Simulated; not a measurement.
# NiSe4V2, a composed functional: a self-consistent calculation at fixed positions

Program: an electronic-structure code (development build), plane waves with its own PAW datasets. The cell is a crystal's, with a point defect. It was generated, and needn't be a real material.

## Input

Lengths are in Å, energies in eV and positions fractional. Keys for the starting density, mixing and convergence are left out.

```yaml
crystal:
  lattice:
    - [-0.001791, 3.281936, 0.033924]
    - [6.177643, -1.644339, -0.01965]
    - [2.646254, -0.055555, -5.3809]
  atoms:
    - { symbol: Ni, position: [0.101495, 0.063935, 0.954796] }
    - { symbol: Se, position: [0.714575, 0.464094, 0.289727] }
    - { symbol: V, position: [0.247581, 0.534159, 0.670035] }
    - { symbol: Se, position: [0.664806, 0.275808, 0.04615] }
    - { symbol: Se, position: [0.334195, 0.721874, 0.972693] }
    - { symbol: V, position: [0.067468, 0.197541, 0.541458] }
    - { symbol: Se, position: [0.962725, 0.839528, 0.403171] }
kpoints:
  mp_grid: { grid: [6, 3, 4], shift: [0.5, 0.5, 0.0] }
magnetization:
  spin_polarized: false
scf:
  occupations: { method: fermi_dirac }
  lower_state_search: "off"
hamiltonian:
  pseudopotentials: { kind: paw }
  xc: { exchange: r2scan, correlation: pbesol }
basis:
  ecutwfc: 500
```

## Result

- Free energy: -33624.5997 eV per cell, -4803.5142 eV per atom (its zero depends on the PAW datasets)
- Energy extrapolated to zero smearing: -33624.5006 eV per cell
- Valence electrons: 108
- k-points at the start of the run: 36
- Spin: not polarised

Electrons near each atom are the smooth valence density's integral over a sphere (radii in Å: Ni 1.38, Se 1.40, V 1.40). The spheres may overlap, only waves up to 11 Å⁻¹ are summed, and the values aren't ionic charges.

| Atom | Electrons |
|---|---|
| Ni 1 | 18.11 |
| Se 2 | 15.74 |
| V 3 | 12.33 |
| Se 4 | 15.58 |
| Se 5 | 15.30 |
| V 6 | 12.45 |
| Se 7 | 15.37 |

Long-wave Fourier components of the smooth valence density, as its integral over the cell times exp(-iG·r), in electrons:

| h k l | d, Å | Re | Im |
|---|---|---|---|
| 0 1 0 | 5.541 | -3.08 | -5.86 |
| 0 0 1 | 5.379 | 11.8 | -5.86 |
| 0 1 1 | 5.165 | 8.77 | -0.95 |
| 0 1 -1 | 3.215 | 7.91 | -9.34 |
| 1 0 0 | 3.153 | 16.3 | -7.14 |
| 1 -1 0 | 3.140 | 8.31 | -7.47 |
| 0 2 1 | 3.078 | 12.5 | -10.8 |
| 0 1 2 | 2.994 | 8.76 | 7.11 |
| 1 -1 -1 | 2.900 | 11.3 | -3.70 |
| 1 0 1 | 2.856 | 10.5 | -3.25 |
| 0 2 0 | 2.771 | -4.89 | -3.74 |
| 0 0 2 | 2.689 | 26.1 | 9.00 |
| 1 0 -1 | 2.603 | -38.0 | -7.13 |
| 0 2 2 | 2.582 | -34.4 | -6.81 |

This state isn't known to be the ground state.
